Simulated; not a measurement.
# PrFH3, B3LYP: a self-consistent calculation at fixed positions

Program: an electronic-structure code (development build), plane waves with its own PAW datasets. The system is an isolated atom, molecule or cluster in a periodic box.

## Input

Lengths are in Å, energies in eV and positions fractional. Keys for the starting density, mixing and convergence are left out.

```yaml
crystal:
  lattice:
    - [11.498122, 0.0, 0.0]
    - [0.0, 11.498122, 0.0]
    - [0.0, 0.0, 11.498122]
  atoms:
    - { symbol: Pr, position: [0.5, 0.5, 0.5] }
    - { symbol: F, position: [0.628677374, 0.628677374, 0.628677374] }
    - { symbol: H, position: [0.608748269, 0.391251731, 0.391251731] }
    - { symbol: H, position: [0.391251731, 0.608748269, 0.391251731] }
    - { symbol: H, position: [0.391251731, 0.391251731, 0.608748269] }
kpoints:
  mp_grid: { grid: [1, 1, 1], shift: [0, 0, 0] }
magnetization:
  spin_polarized: false
scf:
  occupations: { method: fermi_dirac }
hamiltonian:
  pseudopotentials: { kind: paw }
  xc: b3lyp
basis:
  ecutwfc: 420
```

## Result

- Free energy: -7804.0754 eV per cell, -1560.8151 eV per atom (its zero depends on the PAW datasets)
- Valence electrons: 23
- Spin: not polarised

Electrons near each atom are the smooth valence density's integral over a sphere (radii in Å: Pr 1.40, F 0.96, H 0.66). The spheres may overlap, only waves up to 11 Å⁻¹ are summed, and the values aren't ionic charges.

| Atom | Electrons |
|---|---|
| Pr 1 | 10.16 |
| F 2 | 6.61 |
| H 3 | 0.60 |
| H 4 | 0.60 |
| H 5 | 0.60 |

Long-wave Fourier components of the smooth valence density, as its integral over the cell times exp(-iG·r), in electrons:

| h k l | d, Å | Re | Im |
|---|---|---|---|
| 0 0 1 | 11.498 | -18.9 | 4.58 |
| 0 1 0 | 11.498 | -18.9 | 4.58 |
| 1 0 0 | 11.498 | -18.9 | 4.59 |
| 0 1 1 | 8.130 | 12.7 | -6.07 |
| 0 1 -1 | 8.130 | 19.3 | 0.00 |
| 1 0 1 | 8.130 | 12.7 | -6.08 |
| 1 0 -1 | 8.130 | 19.3 | 0.00 |
| 1 1 0 | 8.130 | 12.7 | -6.08 |
| 1 -1 0 | 8.130 | 19.3 | 0.00 |
| 1 1 1 | 6.638 | -7.14 | 2.47 |
| 1 1 -1 | 6.638 | -16.0 | 5.55 |
| 1 -1 1 | 6.638 | -16.0 | 5.55 |
| 1 -1 -1 | 6.638 | -16.0 | -5.54 |
| 0 0 2 | 5.749 | 9.75 | -5.84 |

This state isn't known to be the ground state.
